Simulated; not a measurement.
# O6Tb3H6Ru3B2, PBE: a self-consistent calculation at fixed positions

Program: an electronic-structure code (development build), plane waves with its own PAW datasets. The cell is a stack of two films. It was generated, and needn't be a real material.

## Input

Lengths are in Å, energies in eV and positions fractional. Keys for the starting density, mixing and convergence are left out.

```yaml
crystal:
  lattice:
    - [5.867031, -0.002981, -0.003938]
    - [0.00167, -3.287295, 0.000426]
    - [-0.007275, -0.001406, 10.843441]
  atoms:
    - { symbol: O, position: [0.113149, 0.292425, 0.467485] }
    - { symbol: O, position: [0.732438, 0.785147, 0.520293] }
    - { symbol: O, position: [0.523793, 0.280727, 0.342331] }
    - { symbol: O, position: [0.631588, 0.779208, 0.106512] }
    - { symbol: O, position: [0.996219, 0.277042, 0.058404] }
    - { symbol: O, position: [0.244531, 0.780002, 0.249032] }
    - { symbol: Tb, position: [0.377078, 0.276656, 0.095046] }
    - { symbol: Tb, position: [0.373868, 0.815218, 0.487996] }
    - { symbol: H, position: [0.076344, 0.298339, 0.376846] }
    - { symbol: H, position: [0.870138, 0.802746, 0.454434] }
    - { symbol: H, position: [0.674828, 0.273883, 0.36772] }
    - { symbol: H, position: [0.658305, 0.790373, 0.209621] }
    - { symbol: H, position: [0.871123, 0.320055, 0.137561] }
    - { symbol: H, position: [0.093045, 0.797613, 0.212412] }
    - { symbol: Tb, position: [0.13439, 0.862303, 0.914345] }
    - { symbol: Ru, position: [0.62463, 0.360738, 0.924208] }
    - { symbol: Ru, position: [0.873636, 0.357538, 0.736218] }
    - { symbol: Ru, position: [0.372126, 0.353529, 0.730782] }
    - { symbol: B, position: [0.632585, 0.850496, 0.791807] }
    - { symbol: B, position: [0.132048, 0.841277, 0.675794] }
kpoints:
  mp_grid: { grid: [3, 6, 2], shift: [0.0, 0.0, 0.0] }
magnetization:
  spin_polarized: false
scf:
  occupations: { method: fermi_dirac }
  lower_state_search: "off"
hamiltonian:
  pseudopotentials: { kind: paw }
  xc: pbe
basis:
  ecutwfc: 420
```

## Result

- Free energy: -51264.9191 eV per cell, -2563.2460 eV per atom (its zero depends on the PAW datasets)
- Energy extrapolated to zero smearing: -51263.8707 eV per cell
- Valence electrons: 153
- k-points at the start of the run: 20
- Spin: not polarised

Electrons near each atom are the smooth valence density's integral over a sphere (radii in Å: O 0.95, Tb 1.40, H 0.66, Ru 1.40, B 1.15). The spheres may overlap, only waves up to 11 Å⁻¹ are summed, and the values aren't ionic charges.

| Atom | Electrons |
|---|---|
| O 1 | 5.82 |
| O 2 | 5.69 |
| O 3 | 5.85 |
| O 4 | 5.76 |
| O 5 | 5.75 |
| O 6 | 5.80 |
| Tb 7 | 17.42 |
| Tb 8 | 17.09 |
| H 9 | 0.97 |
| H 10 | 0.81 |
| H 11 | 1.18 |
| H 12 | 0.72 |
| H 13 | 0.70 |
| H 14 | 1.06 |
| Tb 15 | 17.17 |
| Ru 16 | 15.46 |
| Ru 17 | 15.18 |
| Ru 18 | 15.30 |
| B 19 | 2.93 |
| B 20 | 2.73 |

Long-wave Fourier components of the smooth valence density, as its integral over the cell times exp(-iG·r), in electrons:

| h k l | d, Å | Re | Im |
|---|---|---|---|
| 0 0 1 | 10.843 | 16.5 | 19.4 |
| 1 0 0 | 5.867 | -20.3 | -22.4 |
| 0 0 2 | 5.422 | 14.2 | 3.74 |
| 1 0 -1 | 5.163 | 10.8 | -8.62 |
| 1 0 1 | 5.157 | -5.34 | 13.4 |
| 1 0 -2 | 3.985 | -3.61 | -10.9 |
| 1 0 2 | 3.979 | -7.52 | -1.08 |
| 0 0 3 | 3.615 | -12.3 | -20.8 |
| 0 1 0 | 3.287 | -6.96 | -13.3 |
| 0 1 1 | 3.146 | 3.23 | -25.5 |
| 0 1 -1 | 3.146 | -10.7 | -7.59 |
| 1 0 -3 | 3.079 | 7.67 | -2.20 |
| 1 0 3 | 3.075 | 2.99 | 14.0 |
| 2 0 0 | 2.933 | -1.83 | 6.28 |

This state isn't known to be the ground state.
